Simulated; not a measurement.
# YbSn3, a composed functional: a self-consistent calculation at fixed positions

Program: an electronic-structure code (development build), plane waves with its own PAW datasets. The cell is a known structure type with other elements put in, then strained and with its atoms displaced. It was generated, and needn't be a real material.

## Input

Lengths are in Å, energies in eV and positions fractional. Keys for the starting density, mixing and convergence are left out.

```yaml
crystal:
  lattice:
    - [4.70426, 0.001399, 0.003583]
    - [0.001399, 4.695644, 0.00881]
    - [0.003583, 0.00881, 4.718906]
  atoms:
    - { symbol: Yb, position: [0.992574, 0.99771, 0.021585] }
    - { symbol: Sn, position: [0.976591, 0.492344, 0.495165] }
    - { symbol: Sn, position: [0.506228, 0.988982, 0.491385] }
    - { symbol: Sn, position: [0.506416, 0.497717, 0.011605] }
kpoints:
  mp_grid: { grid: [4, 4, 4], shift: [0.0, 0.5, 0.0] }
magnetization:
  spin_polarized: false
scf:
  occupations: { method: fermi_dirac }
  lower_state_search: standard
hamiltonian:
  pseudopotentials: { kind: paw }
  xc: { exchange: r2scan, correlation: pbe }
basis:
  ecutwfc: 500
```

## Result

- Free energy: -31919.7962 eV per cell, -7979.9491 eV per atom (its zero depends on the PAW datasets)
- Energy extrapolated to zero smearing: -31919.7643 eV per cell
- Valence electrons: 66
- k-points at the start of the run: 32
- Spin: not polarised

Electrons near each atom are the smooth valence density's integral over a sphere (radii in Å: Yb 1.40, Sn 1.40). The spheres may overlap, only waves up to 11 Å⁻¹ are summed, and the values aren't ionic charges.

| Atom | Electrons |
|---|---|
| Yb 1 | 22.03 |
| Sn 2 | 12.20 |
| Sn 3 | 12.20 |
| Sn 4 | 12.19 |

Long-wave Fourier components of the smooth valence density, as its integral over the cell times exp(-iG·r), in electrons:

| h k l | d, Å | Re | Im |
|---|---|---|---|
| 0 0 1 | 4.719 | 8.96 | -4.44 |
| 1 0 0 | 4.704 | 9.03 | 3.40 |
| 0 1 0 | 4.696 | 9.13 | 0.36 |
| 0 1 1 | 3.335 | 8.39 | -2.00 |
| 1 0 1 | 3.334 | 8.59 | -1.99 |
| 1 0 -1 | 3.329 | 8.19 | 1.03 |
| 1 1 0 | 3.324 | 8.59 | -1.15 |
| 1 -1 0 | 3.322 | 8.52 | 0.17 |
| 0 1 -1 | 3.322 | 8.29 | 1.86 |
| 1 1 1 | 2.723 | 37.5 | 0.40 |
| 1 -1 -1 | 2.719 | 37.4 | 2.04 |
| 1 -1 1 | 2.715 | 37.4 | -1.98 |
| 1 1 -1 | 2.713 | 37.2 | 4.41 |
| 0 0 2 | 2.359 | 32.4 | -3.60 |

This state isn't known to be the ground state.
